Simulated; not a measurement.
# OC2H6, a composed functional: a self-consistent calculation at fixed positions

Program: an electronic-structure code (development build), plane waves with its own PAW datasets. The system is an isolated atom, molecule or cluster in a periodic box.

## Input

Lengths are in Å, energies in eV and positions fractional. Keys for the starting density, mixing and convergence are left out.

```yaml
crystal:
  lattice:
    - [11.433697, 0.0, 0.0]
    - [0.0, 10.378454, 0.0]
    - [0.0, 0.0, 10.726089]
  atoms:
    - { symbol: O, position: [0.369880951, 0.515158156, 0.517654494] }
    - { symbol: C, position: [0.485531355, 0.484515035, 0.545670926] }
    - { symbol: C, position: [0.574012013, 0.514090966, 0.437576738] }
    - { symbol: H, position: [0.352867837, 0.45101641, 0.448984034] }
    - { symbol: H, position: [0.496078269, 0.38874613, 0.558344187] }
    - { symbol: H, position: [0.505698456, 0.544175365, 0.623853208] }
    - { symbol: H, position: [0.647132163, 0.538882023, 0.480626447] }
    - { symbol: H, position: [0.537162796, 0.61125387, 0.402368756] }
    - { symbol: H, position: [0.577263613, 0.448867854, 0.376146792] }
kpoints:
  mp_grid: { grid: [1, 1, 1], shift: [0.0, 0.0, 0.0] }
magnetization:
  spin_polarized: false
scf:
  occupations: { method: fixed }
  lower_state_search: "off"
hamiltonian:
  pseudopotentials: { kind: paw }
  xc: { exchange: r2scan, correlation: pbesol }
basis:
  ecutwfc: 500
```

## Result

- Free energy: -1171.2603 eV per cell, -130.1400 eV per atom (its zero depends on the PAW datasets)
- Valence electrons: 20
- k-points at the start of the run: 1
- Spin: not polarised

Electrons near each atom are the smooth valence density's integral over a sphere (radii in Å: O 0.95, C 1.06, H 0.66). The spheres may overlap, only waves up to 11 Å⁻¹ are summed, and the values aren't ionic charges.

| Atom | Electrons |
|---|---|
| O 1 | 5.99 |
| C 2 | 4.95 |
| C 3 | 4.83 |
| H 4 | 0.96 |
| H 5 | 1.02 |
| H 6 | 0.93 |
| H 7 | 1.02 |
| H 8 | 0.81 |
| H 9 | 1.09 |

Long-wave Fourier components of the smooth valence density, as its integral over the cell times exp(-iG·r), in electrons:

| h k l | d, Å | Re | Im |
|---|---|---|---|
| 1 0 0 | 11.434 | -16.2 | -2.29 |
| 0 0 1 | 10.726 | -18.0 | -0.29 |
| 0 1 0 | 10.379 | -18.6 | 0.57 |
| 1 0 1 | 7.823 | 16.0 | 2.61 |
| 1 0 -1 | 7.823 | 12.8 | 2.35 |
| 1 1 0 | 7.685 | 14.9 | 1.95 |
| 1 -1 0 | 7.685 | 15.1 | 2.61 |
| 0 1 1 | 7.458 | 17.2 | -0.27 |
| 0 1 -1 | 7.458 | 16.4 | -0.69 |
| 1 1 1 | 6.247 | -15.2 | -2.14 |
| 1 1 -1 | 6.247 | -11.5 | -2.25 |
| 1 -1 1 | 6.247 | -14.6 | -2.91 |
| 1 -1 -1 | 6.247 | -12.4 | -2.50 |
| 2 0 0 | 5.717 | 7.56 | 2.17 |

This state isn't known to be the ground state.
